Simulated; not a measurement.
# Sm2Te2, PBE +U: a self-consistent calculation at fixed positions

Program: an electronic-structure code (development build), plane waves with its own PAW datasets. The cell is a known structure type with other elements put in, at an estimated volume. It was generated, and needn't be a real material.

## Input

Lengths are in Å, energies in eV and positions fractional. Keys for the starting density, mixing and convergence are left out.

```yaml
crystal:
  lattice:
    - [6.5467227, 3.27336135, 3.27336135]
    - [3.27336135, 6.5467227, 3.27336135]
    - [3.27336135, 3.27336135, 6.5467227]
  atoms:
    - { symbol: Sm, position: [0.0, 0.0, 0.0], spin: 6.0 }
    - { symbol: Sm, position: [0.5, 0.5, 0.5], spin: 6.0 }
    - { symbol: Te, position: [0.25, 0.25, 0.25] }
    - { symbol: Te, position: [0.75, 0.75, 0.75] }
kpoints:
  mp_grid: { grid: [5, 5, 5], shift: [0.0, 0.0, 0.0] }
magnetization:
  spin_polarized: true
scf:
  occupations: { method: fermi_dirac, width: 0.0475 }
hamiltonian:
  pseudopotentials: { kind: paw }
  xc: pbe
  hubbard:
    projectors: all-electron-ortho-atomic
    sites: [{ species: Sm, l: f, u_eff: 4.08 }]
basis:
  ecutwfc: 420
```

## Result

- Free energy: -30454.9043 eV per cell, -7613.7261 eV per atom (its zero depends on the PAW datasets)
- Energy extrapolated to zero smearing: -30454.9029 eV per cell
- Valence electrons: 64
- k-points at the start of the run: 19
- Spin: collinear
- Total spin moment of the cell: about 12.0 μB

Electrons near each atom are the smooth valence density's integral over a sphere (radii in Å: Sm 1.40, Te 1.40). The spheres may overlap, only waves up to 11 Å⁻¹ are summed, and the values aren't ionic charges. The spin moments are the program's own, from other spheres that don't overlap.

| Atom | Electrons | Spin moment, μB |
|---|---|---|
| Sm 1 | 13.79 | 5.90 |
| Sm 2 | 13.79 | 5.90 |
| Te 3 | 14.24 | -0.06 |
| Te 4 | 14.24 | -0.06 |

Long-wave Fourier components of the smooth valence density, as its integral over the cell times exp(-iG·r), in electrons:

| h k l | d, Å | Re | Im |
|---|---|---|---|
| 0 1 1 | 3.780 | -1.34 | 0.00 |
| 1 0 1 | 3.780 | -1.34 | 0.00 |
| 1 1 0 | 3.780 | -1.34 | 0.00 |
| 2 2 2 | 3.780 | -1.34 | 0.00 |
| 1 1 2 | 3.273 | 39.4 | 0.00 |
| 2 1 1 | 3.273 | 39.4 | 0.00 |
| 1 2 1 | 3.273 | 39.4 | 0.00 |
| 0 1 -1 | 2.315 | 27.5 | 0.00 |
| 1 0 -1 | 2.315 | 27.5 | 0.00 |
| 1 -1 0 | 2.315 | 27.5 | 0.00 |
| 2 3 3 | 2.315 | 27.5 | 0.00 |
| 3 2 3 | 2.315 | 27.5 | 0.00 |
| 3 3 2 | 2.315 | 27.5 | 0.00 |
| 0 0 2 | 1.974 | -1.21 | 0.00 |

This state isn't known to be the ground state. An open f shell has many self-consistent states, and a run often ends in a higher one.
